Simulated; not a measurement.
# Br6Sb2Pb2, r2SCAN: a self-consistent calculation at fixed positions

Program: an electronic-structure code (development build), plane waves with its own PAW datasets. The cell is a known structure type with other elements put in, at an estimated volume. It was generated, and needn't be a real material.

## Input

Lengths are in Å, energies in eV and positions fractional. Keys for the starting density, mixing and convergence are left out.

```yaml
crystal:
  lattice:
    - [4.260972, 0.0, 0.0]
    - [2.130486, -6.85671, 0.0]
    - [0.0, 0.0, -10.923751]
  atoms:
    - { symbol: Br, position: [0.9224, 0.1552, 0.75] }
    - { symbol: Br, position: [0.0776, 0.8448, 0.25] }
    - { symbol: Sb, position: [0.2489, 0.5022, 0.75] }
    - { symbol: Sb, position: [0.7511, 0.4978, 0.25] }
    - { symbol: Br, position: [0.6436, 0.7128, 0.9435] }
    - { symbol: Br, position: [0.3564, 0.2872, 0.4435] }
    - { symbol: Br, position: [0.3564, 0.2872, 0.0565] }
    - { symbol: Br, position: [0.6436, 0.7128, 0.5565] }
    - { symbol: Pb, position: [0.0, 0.0, 0.0] }
    - { symbol: Pb, position: [0.0, 0.0, 0.5] }
kpoints:
  mp_grid: { grid: [5, 3, 2], shift: [0.5, 0.5, 0.5] }
magnetization:
  spin_polarized: false
scf:
  occupations: { method: fermi_dirac }
  lower_state_search: "off"
hamiltonian:
  pseudopotentials: { kind: paw }
  xc: r2scan
basis:
  ecutwfc: 500
```

## Result

- Free energy: -53599.8800 eV per cell, -5359.9880 eV per atom (its zero depends on the PAW datasets)
- Energy extrapolated to zero smearing: -53599.7025 eV per cell
- Valence electrons: 100
- k-points at the start of the run: 8
- Spin: not polarised

Electrons near each atom are the smooth valence density's integral over a sphere (radii in Å: Br 1.40, Sb 1.40, Pb 1.40). The spheres may overlap, only waves up to 11 Å⁻¹ are summed, and the values aren't ionic charges.

| Atom | Electrons |
|---|---|
| Br 1 | 6.06 |
| Br 2 | 6.06 |
| Sb 3 | 12.73 |
| Sb 4 | 12.73 |
| Br 5 | 6.05 |
| Br 6 | 6.05 |
| Br 7 | 6.05 |
| Br 8 | 6.05 |
| Pb 9 | 11.86 |
| Pb 10 | 11.86 |

Long-wave Fourier components of the smooth valence density, as its integral over the cell times exp(-iG·r), in electrons:

| h k l | d, Å | Re | Im |
|---|---|---|---|
| 0 1 0 | 6.857 | -1.20 | 0.00 |
| 0 1 1 | 5.808 | 1.29 | 0.00 |
| 0 1 -1 | 5.808 | -1.29 | 0.00 |
| 0 0 2 | 5.462 | 3.19 | 0.00 |
| 0 1 2 | 4.272 | 33.4 | 0.00 |
| 0 1 -2 | 4.272 | 33.4 | 0.00 |
| 1 0 0 | 4.069 | 16.0 | 0.00 |
| 1 1 0 | 4.069 | 16.0 | 0.00 |
| 1 0 1 | 3.813 | 12.6 | 0.00 |
| 1 0 -1 | 3.813 | -12.6 | 0.00 |
| 1 1 1 | 3.813 | -12.6 | 0.00 |
| 1 1 -1 | 3.813 | 12.6 | 0.00 |
| 0 2 0 | 3.428 | 20.9 | 0.00 |
| 0 2 1 | 3.271 | 8.64 | 0.00 |

This state isn't known to be the ground state.
